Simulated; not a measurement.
# Ba2O6NH3, a composed functional: a self-consistent calculation at fixed positions

Program: an electronic-structure code (development build), plane waves with its own PAW datasets. The cell comes from a database entry, at a slightly scaled volume.

## Input

Lengths are in Å, energies in eV and positions fractional. Keys for the starting density, mixing and convergence are left out.

```yaml
crystal:
  lattice:
    - [3.466259, 6.003737, 0.0]
    - [-3.466259, 6.003737, 0.0]
    - [0.0, 0.0, 3.816905]
  atoms:
    - { symbol: Ba, position: [0.3333, 0.3334, 0.0] }
    - { symbol: Ba, position: [0.6667, 0.6666, 0.0] }
    - { symbol: O, position: [0.1796, 0.0, 0.0] }
    - { symbol: O, position: [0.0, 0.8204, 0.0] }
    - { symbol: O, position: [0.8204, 0.1796, 0.0] }
    - { symbol: "N", position: [0.0, 0.0, 0.0] }
    - { symbol: O, position: [0.4486, 0.5514, 0.5] }
    - { symbol: O, position: [0.5514, 0.0, 0.5] }
    - { symbol: O, position: [0.0, 0.4486, 0.5] }
    - { symbol: H, position: [0.308161, 0.691839, 0.5] }
    - { symbol: H, position: [0.691839, 0.0, 0.5] }
    - { symbol: H, position: [0.0, 0.308161, 0.5] }
kpoints:
  mp_grid: { grid: [3, 3, 5], shift: [0.0, 0.0, 0.0] }
magnetization:
  spin_polarized: false
scf:
  occupations: { method: fermi_dirac, width: 0.0388 }
  lower_state_search: "off"
hamiltonian:
  pseudopotentials: { kind: paw }
  xc: { exchange: rpbe, correlation: pbe }
basis:
  ecutwfc: 420
```

## Result

- Free energy: -15770.8165 eV per cell, -1314.2347 eV per atom (its zero depends on the PAW datasets)
- Energy extrapolated to zero smearing: -15770.8165 eV per cell
- Valence electrons: 64
- k-points at the start of the run: 12
- Spin: not polarised

Electrons near each atom are the smooth valence density's integral over a sphere (radii in Å: Ba 1.40, O 0.95, N 1.02, H 0.66). The spheres may overlap, only waves up to 11 Å⁻¹ are summed, and the values aren't ionic charges.

| Atom | Electrons |
|---|---|
| Ba 1 | 7.39 |
| Ba 2 | 7.39 |
| O 3 | 6.01 |
| O 4 | 6.01 |
| O 5 | 6.01 |
| N 6 | 6.84 |
| O 7 | 5.83 |
| O 8 | 5.82 |
| O 9 | 5.83 |
| H 10 | 1.06 |
| H 11 | 1.06 |
| H 12 | 1.06 |

Long-wave Fourier components of the smooth valence density, as its integral over the cell times exp(-iG·r), in electrons:

| h k l | d, Å | Re | Im |
|---|---|---|---|
| 1 0 0 | 6.004 | 2.32 | 0.00 |
| 1 1 0 | 6.004 | 2.32 | 0.00 |
| 0 1 0 | 6.004 | 2.31 | 0.00 |
| 0 0 1 | 3.817 | 11.0 | 0.00 |
| 2 1 0 | 3.466 | 6.70 | -2.76 |
| 1 2 0 | 3.466 | 6.70 | 2.76 |
| 1 -1 0 | 3.466 | 6.70 | 2.76 |
| 1 0 1 | 3.221 | 12.0 | 0.00 |
| 1 0 -1 | 3.221 | 12.0 | 0.00 |
| 1 1 1 | 3.221 | 12.0 | 0.00 |
| 1 1 -1 | 3.221 | 12.0 | 0.00 |
| 0 1 1 | 3.221 | 12.0 | 0.00 |
| 0 1 -1 | 3.221 | 12.0 | 0.00 |
| 2 0 0 | 3.002 | 9.80 | 0.00 |

This state isn't known to be the ground state.
